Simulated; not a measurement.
# HoBrF2, PBE: a self-consistent calculation at fixed positions

Program: an electronic-structure code (development build), plane waves with its own PAW datasets. The system is an isolated atom, molecule or cluster in a periodic box.

## Input

Lengths are in Å, energies in eV and positions fractional. Keys for the starting density, mixing and convergence are left out.

```yaml
crystal:
  lattice:
    - [14.527115, 0.0, 0.0]
    - [0.0, 13.408395, 0.0]
    - [0.0, 0.0, 13.031527]
  atoms:
    - { symbol: Ho, position: [0.549504644, 0.442464476, 0.55853608] }
    - { symbol: Br, position: [0.365209318, 0.457499524, 0.496810469] }
    - { symbol: F, position: [0.600843479, 0.604319683, 0.592876731] }
    - { symbol: F, position: [0.634790682, 0.395680317, 0.407123269] }
kpoints:
  mp_grid: { grid: [1, 1, 1], shift: [0.0, 0.0, 0.0] }
magnetization:
  spin_polarized: false
scf:
  occupations: { method: fermi_dirac }
  lower_state_search: "off"
hamiltonian:
  pseudopotentials: { kind: paw }
  xc: pbe
basis:
  ecutwfc: 420
```

## Result

- Free energy: -15718.9449 eV per cell, -3929.7362 eV per atom (its zero depends on the PAW datasets)
- Energy extrapolated to zero smearing: -15718.5259 eV per cell
- Valence electrons: 42
- k-points at the start of the run: 1
- Spin: not polarised

Electrons near each atom are the smooth valence density's integral over a sphere (radii in Å: Ho 1.40, Br 1.40, F 0.96). The spheres may overlap, only waves up to 11 Å⁻¹ are summed, and the values aren't ionic charges.

| Atom | Electrons |
|---|---|
| Ho 1 | 18.68 |
| Br 2 | 5.97 |
| F 3 | 6.58 |
| F 4 | 6.57 |

Long-wave Fourier components of the smooth valence density, as its integral over the cell times exp(-iG·r), in electrons:

| h k l | d, Å | Re | Im |
|---|---|---|---|
| 1 0 0 | 14.527 | -33.9 | 10.6 |
| 0 1 0 | 13.408 | -36.4 | -8.63 |
| 0 0 1 | 13.031 | -37.2 | 6.75 |
| 1 1 0 | 9.853 | 31.0 | -1.43 |
| 1 -1 0 | 9.853 | 28.3 | -15.2 |
| 1 0 1 | 9.700 | 28.7 | -15.5 |
| 1 0 -1 | 9.700 | 31.7 | -1.62 |
| 0 1 1 | 9.345 | 29.9 | 1.76 |
| 0 1 -1 | 9.345 | 35.0 | 14.2 |
| 1 1 1 | 7.859 | -24.8 | 4.07 |
| 1 1 -1 | 7.859 | -30.4 | -3.49 |
| 1 -1 1 | 7.859 | -25.2 | 21.9 |
| 1 -1 -1 | 7.859 | -25.4 | 4.33 |
| 2 0 0 | 7.264 | 15.5 | -18.2 |

This state isn't known to be the ground state.
